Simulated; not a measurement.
# Cr2Li4O4, r2SCAN: a self-consistent calculation at fixed positions

Program: an electronic-structure code (development build), plane waves with its own PAW datasets. The cell is a known structure type with other elements put in, at an estimated volume. It was generated, and needn't be a real material.

## Input

Lengths are in Å, energies in eV and positions fractional. Keys for the starting density, mixing and convergence are left out.

```yaml
crystal:
  lattice:
    - [0.0, 2.772829, 0.0]
    - [7.469378, 0.0, 0.0]
    - [1.867344, 1.386415, -4.502979]
  atoms:
    - { symbol: Cr, position: [0.0, 0.25, 0.0], spin: -3.0 }
    - { symbol: Cr, position: [0.0, 0.75, 0.0], spin: 3.0 }
    - { symbol: Li, position: [0.293, 0.3965, 0.414], spin: 0.0 }
    - { symbol: Li, position: [0.293, 0.8965, 0.414], spin: 0.0 }
    - { symbol: Li, position: [0.707, 0.1035, 0.586], spin: 0.0 }
    - { symbol: Li, position: [0.707, 0.6035, 0.586], spin: 0.0 }
    - { symbol: O, position: [0.356, 0.178, 0.288], spin: 0.0 }
    - { symbol: O, position: [0.356, 0.678, 0.288], spin: 0.0 }
    - { symbol: O, position: [0.644, 0.322, 0.712], spin: 0.0 }
    - { symbol: O, position: [0.644, 0.822, 0.712], spin: 0.0 }
kpoints:
  mp_grid: { grid: [7, 3, 4], shift: [0.5, 0.0, 0.5] }
magnetization:
  spin_polarized: true
scf:
  occupations: { method: fermi_dirac, width: 0.0138 }
hamiltonian:
  pseudopotentials: { kind: paw }
  xc: r2scan
basis:
  ecutwfc: 500
```

## Result

- Free energy: -9869.3142 eV per cell, -986.9314 eV per atom (its zero depends on the PAW datasets)
- Energy extrapolated to zero smearing: -9869.3142 eV per cell
- Valence electrons: 64
- k-points at the start of the run: 42
- Spin: collinear
- Total spin moment of the cell: about 0.0 μB

Electrons near each atom are the smooth valence density's integral over a sphere (radii in Å: Cr 1.40, Li 1.40, O 0.95). The spheres may overlap, only waves up to 11 Å⁻¹ are summed, and the values aren't ionic charges. The spin moments are the program's own, from other spheres that don't overlap.

| Atom | Electrons | Spin moment, μB |
|---|---|---|
| Cr 1 | 14.33 | -2.66 |
| Cr 2 | 14.33 | 2.66 |
| Li 3 | 4.00 | 0.00 |
| Li 4 | 4.00 | 0.00 |
| Li 5 | 4.00 | 0.00 |
| Li 6 | 4.00 | 0.00 |
| O 7 | 5.86 | -0.05 |
| O 8 | 5.86 | 0.05 |
| O 9 | 5.86 | -0.05 |
| O 10 | 5.86 | 0.05 |

Long-wave Fourier components of the smooth valence density, as its integral over the cell times exp(-iG·r), in electrons:

| h k l | d, Å | Re | Im |
|---|---|---|---|
| 0 0 1 | 4.503 | 9.71 | 0.00 |
| 0 2 0 | 3.450 | -30.4 | 0.00 |
| 0 2 1 | 3.450 | -30.4 | 0.00 |
| 1 0 0 | 2.650 | 5.02 | 0.00 |
| 1 0 1 | 2.650 | 5.02 | 0.00 |
| 0 2 -1 | 2.340 | -6.77 | 0.00 |
| 0 2 2 | 2.340 | -6.76 | 0.00 |
| 0 0 2 | 2.252 | 5.63 | 0.00 |
| 1 2 1 | 2.226 | -7.32 | 0.00 |
| 1 -2 0 | 2.226 | -7.32 | 0.00 |
| 1 0 2 | 2.037 | 29.7 | 0.00 |
| 1 0 -1 | 2.037 | 29.7 | 0.00 |
| 1 2 0 | 1.996 | -11.1 | 0.00 |
| 1 -2 1 | 1.996 | -11.1 | 0.00 |

This state isn't known to be the ground state.
